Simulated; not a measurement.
# Ga3Ho, r2SCAN0: a self-consistent calculation at fixed positions

Program: an electronic-structure code (development build), plane waves with its own PAW datasets. The cell is a known structure type with other elements put in, at an estimated volume. It was generated, and needn't be a real material.

## Input

Lengths are in Å, energies in eV and positions fractional. Keys for the starting density, mixing and convergence are left out.

```yaml
crystal:
  lattice:
    - [4.267965, 0.0, 0.0]
    - [0.0, 4.267965, 0.0]
    - [0.0, 0.0, 4.267965]
  atoms:
    - { symbol: Ga, position: [0.0, 0.5, 0.5], spin: 0.0 }
    - { symbol: Ga, position: [0.5, 0.0, 0.5], spin: 0.0 }
    - { symbol: Ga, position: [0.5, 0.5, 0.0], spin: 0.0 }
    - { symbol: Ho, position: [0.0, 0.0, 0.0], spin: 4.0 }
kpoints:
  mp_grid: { grid: [3, 3, 3], shift: [0, 0, 0] }
magnetization:
  spin_polarized: true
scf:
  occupations: { method: fermi_dirac }
hamiltonian:
  pseudopotentials: { kind: paw }
  xc: r2scan0
basis:
  ecutwfc: 500
```

## Result

The hybrid ran on the mesh above. Its free energy and density were then corrected to a 4×4×4 mesh, by adding the change that an r2SCAN run showed between the two meshes.

- Free energy: -22697.8071 eV per cell, -5674.4518 eV per atom (its zero depends on the PAW datasets)
- Valence electrons: 60
- Spin: collinear
- Total spin moment of the cell: about 4.6 μB

Electrons near each atom are the smooth valence density's integral over a sphere (radii in Å: Ga 1.40, Ho 1.40). The spheres may overlap, only waves up to 11 Å⁻¹ are summed, and the values aren't ionic charges. The spin moments are the program's own, from other spheres that don't overlap.

| Atom | Electrons | Spin moment, μB |
|---|---|---|
| Ga 1 | 11.87 | 0.08 |
| Ga 2 | 11.87 | 0.08 |
| Ga 3 | 11.87 | 0.08 |
| Ho 4 | 18.75 | 4.23 |

Long-wave Fourier components of the smooth valence density, as its integral over the cell times exp(-iG·r), in electrons:

| h k l | d, Å | Re | Im |
|---|---|---|---|
| 0 0 1 | 4.268 | 5.73 | 0.00 |
| 0 1 0 | 4.268 | 5.73 | 0.00 |
| 1 0 0 | 4.268 | 5.73 | 0.00 |
| 0 1 1 | 3.018 | 4.23 | 0.00 |
| 0 1 -1 | 3.018 | 4.23 | 0.00 |
| 1 0 1 | 3.018 | 4.23 | 0.00 |
| 1 0 -1 | 3.018 | 4.23 | 0.00 |
| 1 1 0 | 3.018 | 4.23 | 0.00 |
| 1 -1 0 | 3.018 | 4.23 | 0.00 |
| 1 1 1 | 2.464 | 35.5 | 0.00 |
| 1 1 -1 | 2.464 | 35.5 | 0.00 |
| 1 -1 1 | 2.464 | 35.5 | 0.00 |
| 1 -1 -1 | 2.464 | 35.5 | 0.00 |
| 0 0 2 | 2.134 | 31.7 | 0.00 |

This state isn't known to be the ground state. A hybrid can settle in a wrong state on a partly filled d or f shell, so these values are doubtful.
